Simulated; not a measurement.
# Tm2H6, r2SCAN: a self-consistent calculation at fixed positions

Program: an electronic-structure code (development build), plane waves with its own PAW datasets. The cell is a known structure type with other elements put in, at an estimated volume. It was generated, and needn't be a real material.

## Input

Lengths are in Å, energies in eV and positions fractional. Keys for the starting density, mixing and convergence are left out.

```yaml
crystal:
  lattice:
    - [2.43689023, 4.220809, 0.0]
    - [-2.43689023, 4.220809, 0.0]
    - [0.0, -2.813873, 4.30994214]
  atoms:
    - { symbol: Tm, position: [0.0, 0.0, 0.0], spin: 2.0 }
    - { symbol: Tm, position: [0.5, 0.5, 0.5], spin: -2.0 }
    - { symbol: H, position: [0.878, 0.622, 0.75], spin: 0.0 }
    - { symbol: H, position: [0.25, 0.878, 0.75], spin: 0.0 }
    - { symbol: H, position: [0.622, 0.25, 0.75], spin: 0.0 }
    - { symbol: H, position: [0.122, 0.378, 0.25], spin: 0.0 }
    - { symbol: H, position: [0.75, 0.122, 0.25], spin: 0.0 }
    - { symbol: H, position: [0.378, 0.75, 0.25], spin: 0.0 }
kpoints:
  mp_grid: { grid: [5, 5, 4], shift: [0.5, 0.5, 0.0] }
magnetization:
  spin_polarized: true
scf:
  occupations: { method: fermi_dirac }
hamiltonian:
  pseudopotentials: { kind: paw }
  xc: r2scan
basis:
  ecutwfc: 500
```

## Result

- Free energy: -25941.0569 eV per cell, -3242.6321 eV per atom (its zero depends on the PAW datasets)
- Energy extrapolated to zero smearing: -25941.0525 eV per cell
- Valence electrons: 52
- k-points at the start of the run: 51
- Spin: collinear
- Total spin moment of the cell: about 0.0 μB

Electrons near each atom are the smooth valence density's integral over a sphere (radii in Å: Tm 1.40, H 0.66). The spheres may overlap, only waves up to 11 Å⁻¹ are summed, and the values aren't ionic charges. The spin moments are the program's own, from other spheres that don't overlap.

| Atom | Electrons | Spin moment, μB |
|---|---|---|
| Tm 1 | 21.07 | 1.83 |
| Tm 2 | 21.07 | -1.83 |
| H 3 | 0.79 | -0.01 |
| H 4 | 0.78 | 0.00 |
| H 5 | 0.79 | 0.01 |
| H 6 | 0.79 | -0.01 |
| H 7 | 0.78 | 0.00 |
| H 8 | 0.79 | 0.01 |

Long-wave Fourier components of the smooth valence density, as its integral over the cell times exp(-iG·r), in electrons:

| h k l | d, Å | Re | Im |
|---|---|---|---|
| 0 1 -1 | 3.534 | 34.7 | 0.00 |
| 1 0 -1 | 3.534 | 34.7 | 0.00 |
| 1 1 0 | 3.534 | 34.7 | 0.00 |
| 0 1 1 | 2.566 | 27.8 | 0.00 |
| 1 0 1 | 2.566 | 27.8 | 0.00 |
| 1 1 -2 | 2.566 | 27.8 | 0.00 |
| 1 2 -1 | 2.437 | 25.4 | 0.00 |
| 1 -1 0 | 2.437 | 25.3 | 0.00 |
| 2 1 -1 | 2.437 | 25.3 | 0.00 |
| 0 0 2 | 2.155 | 21.0 | 0.00 |
| 1 2 0 | 2.121 | 3.04 | 0.00 |
| 1 2 -2 | 2.121 | -3.04 | 0.00 |
| 1 -1 1 | 2.121 | 3.00 | 0.00 |
| 1 -1 -1 | 2.121 | -3.01 | 0.00 |

This state isn't known to be the ground state. An open f shell has many self-consistent states, and a run often ends in a higher one.
